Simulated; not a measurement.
# N2CCl2Sr2, PBE: a self-consistent calculation at fixed positions

Program: an electronic-structure code (development build), plane waves with its own PAW datasets. The cell is strained, with displaced atoms. It was generated, and needn't be a real material.

## Input

Lengths are in Å, energies in eV and positions fractional. Keys for the starting density, mixing and convergence are left out.

```yaml
crystal:
  lattice:
    - [-0.019844, 4.290106, -0.098071]
    - [5.019774, -2.167514, 0.0008]
    - [1.101621, 0.161082, -7.038622]
  atoms:
    - { symbol: "N", position: [0.12962, 0.23167, 0.557616] }
    - { symbol: "N", position: [0.879195, 0.768231, 0.44756] }
    - { symbol: C, position: [0.005415, 0.00061, 0.502469] }
    - { symbol: Cl, position: [0.367499, 0.739408, 0.852975] }
    - { symbol: Cl, position: [0.626497, 0.248756, 0.156192] }
    - { symbol: Sr, position: [0.319497, 0.638261, 0.269265] }
    - { symbol: Sr, position: [0.683419, 0.361879, 0.734297] }
kpoints:
  mp_grid: { grid: [5, 4, 3], shift: [0.0, 0.0, 0.5] }
magnetization:
  spin_polarized: false
scf:
  occupations: { method: fermi_dirac }
  lower_state_search: "off"
hamiltonian:
  pseudopotentials: { kind: paw }
  xc: pbe
basis:
  ecutwfc: 420
```

## Result

- Free energy: -10277.2202 eV per cell, -1468.1743 eV per atom (its zero depends on the PAW datasets)
- Energy extrapolated to zero smearing: -10277.2202 eV per cell
- Valence electrons: 48
- k-points at the start of the run: 31
- Spin: not polarised

Electrons near each atom are the smooth valence density's integral over a sphere (radii in Å: N 1.02, C 1.06, Cl 1.28, Sr 1.40). The spheres may overlap, only waves up to 11 Å⁻¹ are summed, and the values aren't ionic charges.

| Atom | Electrons |
|---|---|
| N 1 | 5.21 |
| N 2 | 5.20 |
| C 3 | 4.86 |
| Cl 4 | 6.25 |
| Cl 5 | 6.25 |
| Sr 6 | 8.01 |
| Sr 7 | 8.01 |

Long-wave Fourier components of the smooth valence density, as the integral over the cell of the density times exp(-iG·r), in electrons:

| h k l | d, Å | Re | Im |
|---|---|---|---|
| 0 0 1 | 7.022 | -7.08 | 0.01 |
| 0 1 0 | 4.942 | -5.38 | -0.02 |
| 0 1 1 | 4.396 | 1.35 | -0.18 |
| 1 -1 0 | 3.956 | -2.75 | -0.09 |
| 1 0 0 | 3.909 | -3.01 | -0.34 |
| 0 1 -1 | 3.760 | -6.81 | 0.31 |
| 1 0 1 | 3.583 | -13.8 | 0.45 |
| 0 0 2 | 3.511 | -5.03 | 0.13 |
| 1 -1 -1 | 3.481 | -14.4 | 0.07 |
| 1 -1 1 | 3.414 | -7.90 | 0.63 |
| 1 0 -1 | 3.269 | -7.24 | -0.24 |
| 0 1 2 | 3.114 | -4.39 | 0.09 |
| 1 0 2 | 2.764 | 13.2 | -0.54 |
| 0 1 -2 | 2.663 | 18.2 | 0.87 |

This state isn't known to be the ground state.
